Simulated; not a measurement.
# Sb2Ag2Mg2, PBE: a self-consistent calculation at fixed positions

Program: an electronic-structure code (development build), plane waves with its own PAW datasets. The cell is disordered. It was generated, and needn't be a real material.

## Input

Lengths are in Å, energies in eV and positions fractional. Keys for the starting density, mixing and convergence are left out.

```yaml
crystal:
  lattice:
    - [5.089953, -0.298189, 0.035525]
    - [-0.059417, 5.495374, -0.442017]
    - [-0.33803, 0.127419, 5.256468]
  atoms:
    - { symbol: Sb, position: [0.546979, 0.586813, 0.396051] }
    - { symbol: Sb, position: [0.089903, 0.806439, 0.579474] }
    - { symbol: Ag, position: [0.773703, 0.39798, 0.869877] }
    - { symbol: Ag, position: [0.585065, 0.880212, 0.888136] }
    - { symbol: Mg, position: [0.676238, 0.095178, 0.403521] }
    - { symbol: Mg, position: [0.172886, 0.194952, 0.187484] }
kpoints:
  mp_grid: { grid: [4, 4, 4], shift: [0.5, 0.0, 0.0] }
magnetization:
  spin_polarized: false
scf:
  occupations: { method: fermi_dirac }
  lower_state_search: "off"
hamiltonian:
  pseudopotentials: { kind: paw }
  xc: pbe
basis:
  ecutwfc: 420
```

## Result

- Free energy: -31996.9421 eV per cell, -5332.8237 eV per atom (its zero depends on the PAW datasets)
- Energy extrapolated to zero smearing: -31996.9069 eV per cell
- Valence electrons: 88
- k-points at the start of the run: 32
- Spin: not polarised

Electrons near each atom are the smooth valence density's integral over a sphere (radii in Å: Sb 1.40, Ag 1.40, Mg 1.40). The spheres may overlap, only waves up to 11 Å⁻¹ are summed, and the values aren't ionic charges.

| Atom | Electrons |
|---|---|
| Sb 1 | 13.16 |
| Sb 2 | 13.08 |
| Ag 3 | 17.97 |
| Ag 4 | 18.02 |
| Mg 5 | 9.03 |
| Mg 6 | 8.84 |

Long-wave Fourier components of the smooth valence density, as the integral over the cell of the density times exp(-iG·r), in electrons:

| h k l | d, Å | Re | Im |
|---|---|---|---|
| 0 1 0 | 5.490 | 2.63 | 6.50 |
| 0 0 1 | 5.250 | -0.50 | 8.20 |
| 1 0 0 | 5.077 | -12.8 | 21.5 |
| 0 1 -1 | 3.913 | 10.6 | -10.2 |
| 1 -1 0 | 3.871 | -5.61 | 0.89 |
| 1 0 -1 | 3.769 | 9.42 | 7.17 |
| 0 1 1 | 3.687 | -10.8 | -10.9 |
| 1 1 0 | 3.599 | 3.66 | -14.9 |
| 1 0 1 | 3.541 | -16.1 | 11.5 |
| 1 -1 -1 | 3.124 | -13.9 | 25.2 |
| 1 -1 1 | 3.107 | 0.50 | -11.5 |
| 1 1 -1 | 3.091 | -21.7 | -17.2 |
| 1 1 1 | 2.859 | -15.7 | -16.3 |
| 0 2 0 | 2.745 | -1.07 | 10.5 |

This state isn't known to be the ground state.
